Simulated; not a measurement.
# S2KCr, a composed functional: a self-consistent calculation at fixed positions

Program: an electronic-structure code (development build), plane waves with its own PAW datasets. The cell matches entry 1538538 of the Crystallography Open Database, at 0.998 times its volume per atom.

## Input

Lengths are in Å, energies in eV and positions fractional. Keys for the starting density, mixing and convergence are left out.

```yaml
crystal:
  lattice:
    - [3.615578, 0.0, 0.0]
    - [-1.807789, 3.131183, 0.0]
    - [0.0, -2.087452, 7.048609]
  atoms:
    - { symbol: S, position: [0.276, 0.552, 0.828] }
    - { symbol: S, position: [0.724, 0.448, 0.172] }
    - { symbol: K, position: [0.5, 0.0, 0.5] }
    - { symbol: Cr, position: [0.0, 0.0, 0.0] }
kpoints:
  mp_grid: { grid: [4, 4, 2], shift: [0, 0, 0] }
magnetization:
  spin_polarized: false
scf:
  occupations: { method: gaussian, width: 0.0565 }
hamiltonian:
  pseudopotentials: { kind: paw }
  xc: { exchange: pbesol, correlation: pbesol, exx: { coeff: 0.121 } }
basis:
  ecutwfc: 420
```

## Result

The hybrid ran on the mesh above. Its free energy and density were then corrected to a 6×6×3 mesh, by adding the change that a PBEsol run showed between the two meshes.

- Free energy: -6649.3487 eV per cell, -1662.3372 eV per atom (its zero depends on the PAW datasets)
- Valence electrons: 35
- k-points at the start of the run: 14
- Spin: not polarised

Electrons near each atom are the smooth valence density's integral over a sphere (radii in Å: S 1.32, K 1.40, Cr 1.40). The spheres may overlap, only waves up to 11 Å⁻¹ are summed, and the values aren't ionic charges.

| Atom | Electrons |
|---|---|
| S 1 | 5.40 |
| S 2 | 5.40 |
| K 3 | 7.88 |
| Cr 4 | 13.43 |

Long-wave Fourier components of the smooth valence density, as its integral over the cell times exp(-iG·r), in electrons:

| h k l | d, Å | Re | Im |
|---|---|---|---|
| 0 0 1 | 7.049 | 9.94 | 0.00 |
| 0 0 2 | 3.524 | 12.1 | 0.00 |
| 0 1 -1 | 3.097 | 3.45 | 0.00 |
| 1 0 0 | 3.097 | 3.45 | 0.00 |
| 1 -1 0 | 3.097 | 3.45 | 0.00 |
| 0 1 0 | 3.002 | 9.39 | 0.00 |
| 1 0 -1 | 3.002 | 9.36 | 0.00 |
| 1 -1 1 | 3.002 | 9.36 | 0.00 |
| 0 1 -2 | 2.694 | 16.5 | 0.00 |
| 1 0 1 | 2.694 | 16.6 | 0.00 |
| 1 -1 -1 | 2.694 | 16.6 | 0.00 |
| 0 1 1 | 2.517 | 1.43 | 0.00 |
| 1 0 -2 | 2.517 | 1.36 | 0.00 |
| 1 -1 2 | 2.517 | 1.36 | 0.00 |

This state isn't known to be the ground state.
